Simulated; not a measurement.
# Li2Fe2F4, r2SCAN +U: a self-consistent calculation at fixed positions

Program: an electronic-structure code (development build), plane waves with its own PAW datasets. The cell is a known structure type with other elements put in, at an estimated volume. It was generated, and needn't be a real material.

## Input

Lengths are in Å, energies in eV and positions fractional. Keys for the starting density, mixing and convergence are left out.

```yaml
crystal:
  lattice:
    - [0.7894681, -2.81520637, 0.0]
    - [0.0, 1.51829455, -2.49868287]
    - [9.24948821, 5.63041274, 0.0]
  atoms:
    - { symbol: Li, position: [0.0, 0.0, 0.0] }
    - { symbol: Li, position: [0.0, 0.0, 0.5] }
    - { symbol: Fe, position: [0.5, 0.5, 0.25], spin: 4.0 }
    - { symbol: Fe, position: [0.5, 0.5, 0.75], spin: 4.0 }
    - { symbol: F, position: [0.222, 0.778, 0.333] }
    - { symbol: F, position: [0.222, 0.778, 0.833] }
    - { symbol: F, position: [0.778, 0.222, 0.167] }
    - { symbol: F, position: [0.778, 0.222, 0.667] }
kpoints:
  mp_grid: { grid: [7, 7, 2], shift: [0.0, 0.0, 0.5] }
magnetization:
  spin_polarized: true
scf:
  occupations: { method: fermi_dirac }
hamiltonian:
  pseudopotentials: { kind: paw }
  xc: r2scan
  hubbard:
    projectors: all-electron-ortho-atomic
    sites: [{ species: Fe, l: d, u_eff: 4.17 }]
basis:
  ecutwfc: 500
```

## Result

- Free energy: -12615.7306 eV per cell, -1576.9663 eV per atom (its zero depends on the PAW datasets)
- Energy extrapolated to zero smearing: -12615.7066 eV per cell
- Valence electrons: 66
- k-points at the start of the run: 49 (the crystal's symmetry wasn't imposed)
- Spin: collinear
- Total spin moment of the cell: about 6.3 μB

Electrons near each atom are the smooth valence density's integral over a sphere (radii in Å: Li 1.40, Fe 1.40, F 0.96). The spheres may overlap, only waves up to 11 Å⁻¹ are summed, and the values aren't ionic charges. The spin moments are the program's own, from other spheres that don't overlap.

| Atom | Electrons | Spin moment, μB |
|---|---|---|
| Li 1 | 2.64 | -0.11 |
| Li 2 | 2.64 | -0.11 |
| Fe 3 | 17.01 | 3.07 |
| Fe 4 | 17.01 | 3.07 |
| F 5 | 6.92 | 0.05 |
| F 6 | 6.92 | 0.05 |
| F 7 | 6.92 | 0.05 |
| F 8 | 6.92 | 0.05 |

Long-wave Fourier components of the smooth valence density, as its integral over the cell times exp(-iG·r), in electrons:

| h k l | d, Å | Re | Im |
|---|---|---|---|
| 0 0 2 | 5.144 | -36.1 | 0.00 |
| 0 0 4 | 2.572 | 14.5 | 0.00 |
| 1 0 0 | 2.499 | -13.9 | 0.00 |
| 0 1 0 | 2.499 | -13.9 | 0.00 |
| 1 -1 -2 | 2.499 | -13.9 | 0.00 |
| 1 0 -2 | 2.406 | 5.22 | 0.00 |
| 0 1 2 | 2.406 | 5.22 | 0.00 |
| 1 -1 0 | 2.406 | 5.49 | 0.00 |
| 1 0 2 | 2.117 | 34.2 | 0.00 |
| 0 1 -2 | 2.117 | 34.2 | 0.00 |
| 1 -1 -4 | 2.117 | 33.9 | 0.00 |
| 0 1 4 | 1.958 | -1.58 | 0.00 |
| 1 -1 2 | 1.958 | -2.00 | 0.00 |
| 1 0 -4 | 1.958 | -1.58 | 0.00 |

This state isn't known to be the ground state.
